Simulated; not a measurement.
# H9Cs3Hf3, r2SCAN: a self-consistent calculation at fixed positions

Program: an electronic-structure code (development build), plane waves with its own PAW datasets. The cell is a known structure type with other elements put in, at an estimated volume. It was generated, and needn't be a real material.

## Input

Lengths are in Å, energies in eV and positions fractional. Keys for the starting density, mixing and convergence are left out.

```yaml
crystal:
  lattice:
    - [3.215182, 5.568857, 0.0]
    - [-3.215182, 5.568857, 0.0]
    - [-3.215182, 1.856282, 7.670256]
  atoms:
    - { symbol: H, position: [0.6976, 0.0188, 0.6788] }
    - { symbol: H, position: [0.2836, 0.0188, 0.6788] }
    - { symbol: H, position: [0.6976, 0.6048, 0.6788] }
    - { symbol: H, position: [0.7164, 0.9812, 0.3212] }
    - { symbol: H, position: [0.3024, 0.9812, 0.3212] }
    - { symbol: H, position: [0.3024, 0.3952, 0.3212] }
    - { symbol: H, position: [0.5, 0.5, 0.0] }
    - { symbol: H, position: [0.0, 0.5, 0.0] }
    - { symbol: H, position: [0.5, 0.0, 0.0] }
    - { symbol: Cs, position: [0.0, 0.0, 0.0] }
    - { symbol: Cs, position: [0.2111, 0.5778, 0.6333] }
    - { symbol: Cs, position: [0.7889, 0.4222, 0.3667] }
    - { symbol: Hf, position: [0.5, 0.0, 0.5] }
    - { symbol: Hf, position: [0.376, 0.248, 0.128] }
    - { symbol: Hf, position: [0.624, 0.752, 0.872] }
kpoints:
  mp_grid: { grid: [4, 4, 3], shift: [0.0, 0.0, 0.0] }
magnetization:
  spin_polarized: false
scf:
  occupations: { method: fermi_dirac }
  lower_state_search: "off"
hamiltonian:
  pseudopotentials: { kind: paw }
  xc: r2scan
basis:
  ecutwfc: 500
```

## Result

- Free energy: -64401.6285 eV per cell, -4293.4419 eV per atom (its zero depends on the PAW datasets)
- Energy extrapolated to zero smearing: -64401.5158 eV per cell
- Valence electrons: 114
- k-points at the start of the run: 17
- Spin: not polarised

Electrons near each atom are the smooth valence density's integral over a sphere (radii in Å: H 0.66, Cs 1.40, Hf 1.40). The spheres may overlap, only waves up to 11 Å⁻¹ are summed, and the values aren't ionic charges.

| Atom | Electrons |
|---|---|
| H 1 | 0.67 |
| H 2 | 0.67 |
| H 3 | 0.67 |
| H 4 | 0.67 |
| H 5 | 0.67 |
| H 6 | 0.67 |
| H 7 | 0.67 |
| H 8 | 0.67 |
| H 9 | 0.67 |
| Cs 10 | 6.70 |
| Cs 11 | 6.70 |
| Cs 12 | 6.70 |
| Hf 13 | 24.10 |
| Hf 14 | 23.88 |
| Hf 15 | 23.88 |

Long-wave Fourier components of the smooth valence density, as its integral over the cell times exp(-iG·r), in electrons:

| h k l | d, Å | Re | Im |
|---|---|---|---|
| 0 0 1 | 7.670 | 7.14 | 0.00 |
| 0 1 1 | 5.413 | -48.0 | 0.00 |
| 1 0 0 | 5.413 | -48.0 | 0.00 |
| 1 1 0 | 5.413 | -48.0 | 0.00 |
| 0 1 0 | 5.013 | 19.5 | 0.00 |
| 1 1 1 | 5.013 | 19.5 | 0.00 |
| 1 0 -1 | 5.013 | 19.5 | 0.00 |
| 1 1 -1 | 4.001 | -11.9 | 0.00 |
| 0 1 2 | 4.001 | -11.9 | 0.00 |
| 1 0 1 | 4.001 | -11.9 | 0.00 |
| 0 0 2 | 3.835 | 20.9 | 0.00 |
| 0 1 -1 | 3.547 | 19.1 | 0.00 |
| 1 1 2 | 3.547 | 19.1 | 0.00 |
| 1 0 -2 | 3.547 | 19.1 | 0.00 |

This state isn't known to be the ground state.
